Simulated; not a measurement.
# O2S2Gd2Ni2, a composed functional: a self-consistent calculation at fixed positions

Program: an electronic-structure code (development build), plane waves with its own PAW datasets. The cell is a known structure type with other elements put in, at an estimated volume. It was generated, and needn't be a real material.

## Input

Lengths are in Å, energies in eV and positions fractional. Keys for the starting density, mixing and convergence are left out.

```yaml
crystal:
  lattice:
    - [3.915341, 0.0, 0.0]
    - [0.0, 3.915341, 0.0]
    - [0.0, 0.0, 8.382936]
  atoms:
    - { symbol: O, position: [0.75, 0.25, 0.0] }
    - { symbol: O, position: [0.25, 0.75, 0.0] }
    - { symbol: S, position: [0.25, 0.25, 0.6678] }
    - { symbol: S, position: [0.75, 0.75, 0.3322] }
    - { symbol: Gd, position: [0.25, 0.25, 0.14671] }
    - { symbol: Gd, position: [0.75, 0.75, 0.85329] }
    - { symbol: Ni, position: [0.75, 0.25, 0.5] }
    - { symbol: Ni, position: [0.25, 0.75, 0.5] }
kpoints:
  mp_grid: { grid: [5, 5, 2], shift: [0.5, 0.5, 0.5] }
magnetization:
  spin_polarized: false
scf:
  occupations: { method: cold, width: 0.0855 }
  lower_state_search: "off"
hamiltonian:
  pseudopotentials: { kind: paw }
  xc: { exchange: { rpw86: 0.2, pbe: 0.8 }, correlation: pbe }
basis:
  ecutwfc: 420
```

## Result

- Free energy: -33322.0733 eV per cell, -4165.2592 eV per atom (its zero depends on the PAW datasets)
- Energy extrapolated to zero smearing: -33322.0913 eV per cell
- Valence electrons: 96
- k-points at the start of the run: 6
- Spin: not polarised

Electrons near each atom are the smooth valence density's integral over a sphere (radii in Å: O 0.95, S 1.32, Gd 1.40, Ni 1.38). The spheres may overlap, only waves up to 11 Å⁻¹ are summed, and the values aren't ionic charges.

| Atom | Electrons |
|---|---|
| O 1 | 5.66 |
| O 2 | 5.66 |
| S 3 | 5.37 |
| S 4 | 5.37 |
| Gd 5 | 15.88 |
| Gd 6 | 15.88 |
| Ni 7 | 17.57 |
| Ni 8 | 17.57 |

Long-wave Fourier components of the smooth valence density, as its integral over the cell times exp(-iG·r), in electrons:

| h k l | d, Å | Re | Im |
|---|---|---|---|
| 0 0 1 | 8.383 | -8.25 | 0.00 |
| 0 0 2 | 4.191 | 30.3 | 0.00 |
| 0 1 1 | 3.547 | -13.2 | 0.00 |
| 0 1 -1 | 3.547 | 13.2 | 0.00 |
| 1 0 1 | 3.547 | -13.2 | 0.00 |
| 1 0 -1 | 3.547 | 13.2 | 0.00 |
| 0 1 2 | 2.861 | -23.5 | 0.00 |
| 0 1 -2 | 2.861 | 23.5 | 0.00 |
| 1 0 2 | 2.861 | -23.5 | 0.00 |
| 1 0 -2 | 2.861 | 23.5 | 0.00 |
| 0 0 3 | 2.794 | -31.5 | 0.00 |
| 1 1 0 | 2.769 | 10.7 | 0.00 |
| 1 -1 0 | 2.769 | -10.7 | 0.00 |
| 1 1 1 | 2.629 | -26.4 | 0.00 |

A later search on this cell and these settings reached a state 7.0 meV per atom lower, so the state above isn't the ground state.
